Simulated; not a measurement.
# Fe2O3Tl2, r2SCAN with spin-orbit coupling: a self-consistent calculation at fixed positions

Program: an electronic-structure code (development build), plane waves with its own PAW datasets. The cell is a crystal's, with a point defect. It was generated, and needn't be a real material.

## Input

Lengths are in Å, energies in eV and positions fractional. Keys for the starting density, mixing and convergence are left out.

```yaml
crystal:
  lattice:
    - [5.461553, -0.003603, -0.013516]
    - [-2.733897, 4.717593, -0.031011]
    - [-0.009785, -3.182142, 4.837103]
  atoms:
    - { symbol: Fe, position: [0.359656, 0.728844, 0.100052], spin: 4, spin_axis: [0.5551, -0.28821, 0.78026] }
    - { symbol: Fe, position: [0.613177, 0.234572, 0.883026], spin: 4, spin_axis: [0.5551, -0.28821, 0.78026] }
    - { symbol: O, position: [0.500554, 0.990384, 0.49515] }
    - { symbol: O, position: [0.007502, 0.496889, 0.994404] }
    - { symbol: O, position: [0.503897, 0.505841, 0.99713] }
    - { symbol: Tl, position: [0.109648, 0.251336, 0.375254] }
    - { symbol: Tl, position: [0.863489, 0.752401, 0.634206] }
kpoints:
  mp_grid: { grid: [4, 5, 4], shift: [0.5, 0.5, 0.5] }
magnetization:
  noncollinear: true
  spin_orbit: true
scf:
  occupations: { method: cold, width: 0.1887 }
hamiltonian:
  pseudopotentials: { kind: paw_fr }
  xc: r2scan
basis:
  ecutwfc: 500
```

## Result

- Free energy: -33523.2164 eV per cell, -4789.0309 eV per atom (its zero depends on the PAW datasets)
- Energy extrapolated to zero smearing: -33523.2183 eV per cell
- Valence electrons: 76
- k-points at the start of the run: 80
- Spin: spinor wavefunctions
- Total spin moment of the cell: about (0.0, 0.0, 0.0) μB

Electrons near each atom are the smooth valence density's integral over a sphere (radii in Å: Fe 1.40, O 0.95, Tl 1.40). The spheres may overlap, only waves up to 11 Å⁻¹ are summed, and the values aren't ionic charges. The spin moments are the program's own, under a smooth weight round each atom that overlaps its neighbours', so an atom can show some of a neighbour's spin and they needn't add up to the total.

| Atom | Electrons | Spin moment (x, y, z), μB |
|---|---|---|
| Fe 1 | 17.58 | -1.74, 0.90, -2.45 |
| Fe 2 | 16.65 | 1.82, -0.94, 2.55 |
| O 3 | 5.66 | 0.02, -0.01, 0.03 |
| O 4 | 5.95 | -0.16, 0.08, -0.22 |
| O 5 | 5.89 | -0.04, 0.02, -0.06 |
| Tl 6 | 11.15 | 0.00, 0.00, -0.01 |
| Tl 7 | 11.16 | 0.00, 0.00, -0.01 |

Long-wave Fourier components of the smooth valence density, as its integral over the cell times exp(-iG·r), in electrons:

| h k l | d, Å | Re | Im |
|---|---|---|---|
| 0 0 1 | 4.811 | 13.1 | 1.65 |
| 0 1 -1 | 4.503 | -19.4 | -0.59 |
| 1 -1 0 | 4.489 | -11.0 | 2.59 |
| 1 0 0 | 4.473 | -10.6 | -0.57 |
| 1 0 -1 | 3.975 | 3.02 | -0.42 |
| 1 -1 1 | 3.962 | 3.29 | 0.12 |
| 0 1 0 | 3.919 | -5.44 | 0.36 |
| 0 1 -2 | 2.888 | -39.1 | -0.27 |
| 1 -1 -1 | 2.864 | -30.4 | 0.19 |
| 1 0 1 | 2.851 | -30.2 | -3.65 |
| 2 -1 0 | 2.731 | 29.3 | 3.66 |
| 1 -2 1 | 2.726 | 37.6 | -1.85 |
| 1 1 -1 | 2.723 | 37.4 | 4.40 |
| 1 0 -2 | 2.477 | -0.85 | -1.35 |

This state isn't known to be the ground state.
